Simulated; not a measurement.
# Ba2YbTaO6, a composed functional: a self-consistent calculation at fixed positions

Program: an electronic-structure code (development build), plane waves with its own PAW datasets. The cell matches entry 1522005 of the Crystallography Open Database, at 1.036 times its volume per atom.

## Input

Lengths are in Å, energies in eV and positions fractional. Keys for the starting density, mixing and convergence are left out.

```yaml
crystal:
  lattice:
    - [0.0, 4.244612, 4.244612]
    - [4.244612, 0.0, 4.244612]
    - [4.244612, 4.244612, 0.0]
  atoms:
    - { symbol: Ba, position: [0.25, 0.25, 0.25] }
    - { symbol: Ba, position: [0.75, 0.75, 0.75] }
    - { symbol: Yb, position: [0.5, 0.5, 0.5] }
    - { symbol: Ta, position: [0.0, 0.0, 0.0] }
    - { symbol: O, position: [0.763, 0.237, 0.237] }
    - { symbol: O, position: [0.237, 0.763, 0.237] }
    - { symbol: O, position: [0.237, 0.763, 0.763] }
    - { symbol: O, position: [0.763, 0.237, 0.763] }
    - { symbol: O, position: [0.237, 0.237, 0.763] }
    - { symbol: O, position: [0.763, 0.763, 0.237] }
kpoints:
  mp_grid: { grid: [4, 4, 4], shift: [0.0, 0.0, 0.0] }
magnetization:
  spin_polarized: false
scf:
  occupations: { method: fermi_dirac, width: 0.1328 }
  lower_state_search: "off"
hamiltonian:
  pseudopotentials: { kind: paw }
  xc: { exchange: { pbe: 0.21, rpbe: 0.79 }, correlation: lyp }
basis:
  ecutwfc: 420
```

## Result

- Free energy: -39061.5842 eV per cell, -3906.1584 eV per atom (its zero depends on the PAW datasets)
- Energy extrapolated to zero smearing: -39061.3694 eV per cell
- Valence electrons: 93
- k-points at the start of the run: 8
- Spin: not polarised

Electrons near each atom are the smooth valence density's integral over a sphere (radii in Å: Ba 1.40, Yb 1.40, Ta 1.40, O 0.95). The spheres may overlap, only waves up to 11 Å⁻¹ are summed, and the values aren't ionic charges.

| Atom | Electrons |
|---|---|
| Ba 1 | 7.36 |
| Ba 2 | 7.36 |
| Yb 3 | 22.24 |
| Ta 4 | 11.75 |
| O 5 | 5.74 |
| O 6 | 5.74 |
| O 7 | 5.74 |
| O 8 | 5.74 |
| O 9 | 5.74 |
| O 10 | 5.74 |

Long-wave Fourier components of the smooth valence density, as its integral over the cell times exp(-iG·r), in electrons:

| h k l | d, Å | Re | Im |
|---|---|---|---|
| 0 0 1 | 4.901 | -7.96 | 0.00 |
| 0 1 0 | 4.901 | -7.96 | 0.00 |
| 1 0 0 | 4.901 | -7.96 | 0.00 |
| 1 1 1 | 4.901 | -7.96 | 0.00 |
| 0 1 1 | 4.245 | 27.7 | 0.00 |
| 1 0 1 | 4.245 | 27.7 | 0.00 |
| 1 1 0 | 4.245 | 27.7 | 0.00 |
| 0 1 -1 | 3.001 | 20.7 | 0.00 |
| 1 0 -1 | 3.001 | 20.7 | 0.00 |
| 1 1 2 | 3.001 | 20.7 | 0.00 |
| 1 2 1 | 3.001 | 20.7 | 0.00 |
| 1 -1 0 | 3.001 | 20.7 | 0.00 |
| 2 1 1 | 3.001 | 20.7 | 0.00 |
| 0 1 2 | 2.560 | -10.1 | 0.00 |

This state isn't known to be the ground state.
